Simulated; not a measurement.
# Au6Lu2Co, r2SCAN: a self-consistent calculation at fixed positions

Program: an electronic-structure code (development build), plane waves with its own PAW datasets. The cell is a crystal's, with a point defect. It was generated, and needn't be a real material.

## Input

Lengths are in Å, energies in eV and positions fractional. Keys for the starting density, mixing and convergence are left out.

```yaml
crystal:
  lattice:
    - [4.177031, -0.00445, 0.000103]
    - [-0.00445, 4.206323, -0.019669]
    - [0.000222, -0.042233, 9.061001]
  atoms:
    - { symbol: Au, position: [0.25771, 0.254186, 0.818867] }
    - { symbol: Au, position: [0.744148, 0.755731, 0.180179] }
    - { symbol: Lu, position: [0.744911, 0.72671, 0.766127] }
    - { symbol: Lu, position: [0.26622, 0.253502, 0.238839] }
    - { symbol: Au, position: [0.75237, 0.250699, 0.502888] }
    - { symbol: Au, position: [0.24572, 0.745276, 0.501985] }
    - { symbol: Au, position: [0.754616, 0.246297, 0.000523] }
    - { symbol: Au, position: [0.249079, 0.764875, 0.999109] }
    - { symbol: Co, position: [0.25184, 0.256836, 0.552215] }
kpoints:
  mp_grid: { grid: [4, 4, 2], shift: [0.0, 0.5, 0.5] }
magnetization:
  spin_polarized: false
scf:
  occupations: { method: fermi_dirac }
  lower_state_search: "off"
hamiltonian:
  pseudopotentials: { kind: paw }
  xc: r2scan
basis:
  ecutwfc: 500
```

## Result

- Free energy: -113599.0667 eV per cell, -12622.1185 eV per atom (its zero depends on the PAW datasets)
- Energy extrapolated to zero smearing: -113598.9644 eV per cell
- Valence electrons: 181
- k-points at the start of the run: 16
- Spin: not polarised

Electrons near each atom are the smooth valence density's integral over a sphere (radii in Å: Au 1.40, Lu 1.40, Co 1.39). The spheres may overlap, only waves up to 11 Å⁻¹ are summed, and the values aren't ionic charges.

| Atom | Electrons |
|---|---|
| Au 1 | 18.22 |
| Au 2 | 18.10 |
| Lu 3 | 22.81 |
| Lu 4 | 22.85 |
| Au 5 | 18.38 |
| Au 6 | 18.35 |
| Au 7 | 18.18 |
| Au 8 | 18.18 |
| Co 9 | 18.55 |

Long-wave Fourier components of the smooth valence density, as its integral over the cell times exp(-iG·r), in electrons:

| h k l | d, Å | Re | Im |
|---|---|---|---|
| 0 0 1 | 9.061 | 3.67 | 5.83 |
| 0 0 2 | 4.530 | 12.3 | -8.69 |
| 0 1 0 | 4.206 | -2.66 | -14.7 |
| 1 0 0 | 4.177 | -3.00 | -14.4 |
| 0 1 -1 | 3.829 | 10.9 | 17.3 |
| 0 1 1 | 3.802 | -6.06 | 10.5 |
| 1 0 1 | 3.793 | -9.17 | 15.1 |
| 1 0 -1 | 3.793 | 7.87 | 12.7 |
| 0 1 -2 | 3.097 | -0.91 | -9.05 |
| 1 0 2 | 3.071 | 8.62 | -9.80 |
| 1 0 -2 | 3.071 | -1.08 | -10.0 |
| 0 1 2 | 3.068 | 7.54 | -10.4 |
| 0 0 3 | 3.020 | -38.6 | 11.9 |
| 1 -1 0 | 2.967 | 23.3 | -2.71 |

This state isn't known to be the ground state.
